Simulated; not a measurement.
# GeCl6Pb2, PBE: a self-consistent calculation at fixed positions

Program: an electronic-structure code (development build), plane waves with its own PAW datasets. The cell is a known structure type with other elements put in, then strained and with its atoms displaced. It was generated, and needn't be a real material.

## Input

Lengths are in Å, energies in eV and positions fractional. Keys for the starting density, mixing and convergence are left out.

```yaml
crystal:
  lattice:
    - [-0.126159, 4.849921, 4.964579]
    - [4.94548, 0.22143, 4.616991]
    - [5.134968, 4.69182, 0.031942]
  atoms:
    - { symbol: Ge, position: [0.007203, 0.983189, 0.003043] }
    - { symbol: Cl, position: [0.773472, 0.230156, 0.241221] }
    - { symbol: Cl, position: [0.236429, 0.746731, 0.256381] }
    - { symbol: Cl, position: [0.230061, 0.75576, 0.767891] }
    - { symbol: Cl, position: [0.768617, 0.232383, 0.749186] }
    - { symbol: Cl, position: [0.244056, 0.243612, 0.749876] }
    - { symbol: Cl, position: [0.758216, 0.758725, 0.245489] }
    - { symbol: Pb, position: [0.240825, 0.259451, 0.25419] }
    - { symbol: Pb, position: [0.755803, 0.764066, 0.74327] }
kpoints:
  mp_grid: { grid: [3, 4, 3], shift: [0.0, 0.0, 0.0] }
magnetization:
  spin_polarized: false
scf:
  occupations: { method: fermi_dirac }
  lower_state_search: "off"
hamiltonian:
  pseudopotentials: { kind: paw }
  xc: pbe
basis:
  ecutwfc: 420
```

## Result

- Free energy: -34590.4470 eV per cell, -3843.3830 eV per atom (its zero depends on the PAW datasets)
- Energy extrapolated to zero smearing: -34590.3876 eV per cell
- Valence electrons: 84
- k-points at the start of the run: 19
- Spin: not polarised

Electrons near each atom are the smooth valence density's integral over a sphere (radii in Å: Ge 1.40, Cl 1.28, Pb 1.40). The spheres may overlap, only waves up to 11 Å⁻¹ are summed, and the values aren't ionic charges.

| Atom | Electrons |
|---|---|
| Ge 1 | 13.27 |
| Cl 2 | 6.20 |
| Cl 3 | 6.25 |
| Cl 4 | 6.22 |
| Cl 5 | 6.24 |
| Cl 6 | 6.21 |
| Cl 7 | 6.24 |
| Pb 8 | 11.68 |
| Pb 9 | 11.67 |

Long-wave Fourier components of the smooth valence density, as its integral over the cell times exp(-iG·r), in electrons:

| h k l | d, Å | Re | Im |
|---|---|---|---|
| 1 0 0 | 5.828 | 16.6 | -0.57 |
| 1 1 1 | 5.643 | 13.2 | 0.53 |
| 0 0 1 | 5.556 | 12.2 | -0.26 |
| 0 1 0 | 5.287 | 14.1 | 1.25 |
| 0 1 1 | 5.095 | 1.80 | 2.88 |
| 1 1 0 | 4.756 | 1.74 | 3.05 |
| 1 0 1 | 4.649 | 1.73 | -1.12 |
| 1 0 -1 | 3.595 | 19.2 | -0.18 |
| 2 1 1 | 3.468 | 18.7 | -0.93 |
| 1 1 2 | 3.463 | 18.7 | -0.37 |
| 1 -1 0 | 3.405 | 18.7 | 0.97 |
| 1 2 1 | 3.369 | 18.3 | -0.17 |
| 0 1 -1 | 3.197 | 17.8 | 0.04 |
| 1 -1 -1 | 3.093 | 7.76 | -1.37 |

This state isn't known to be the ground state.
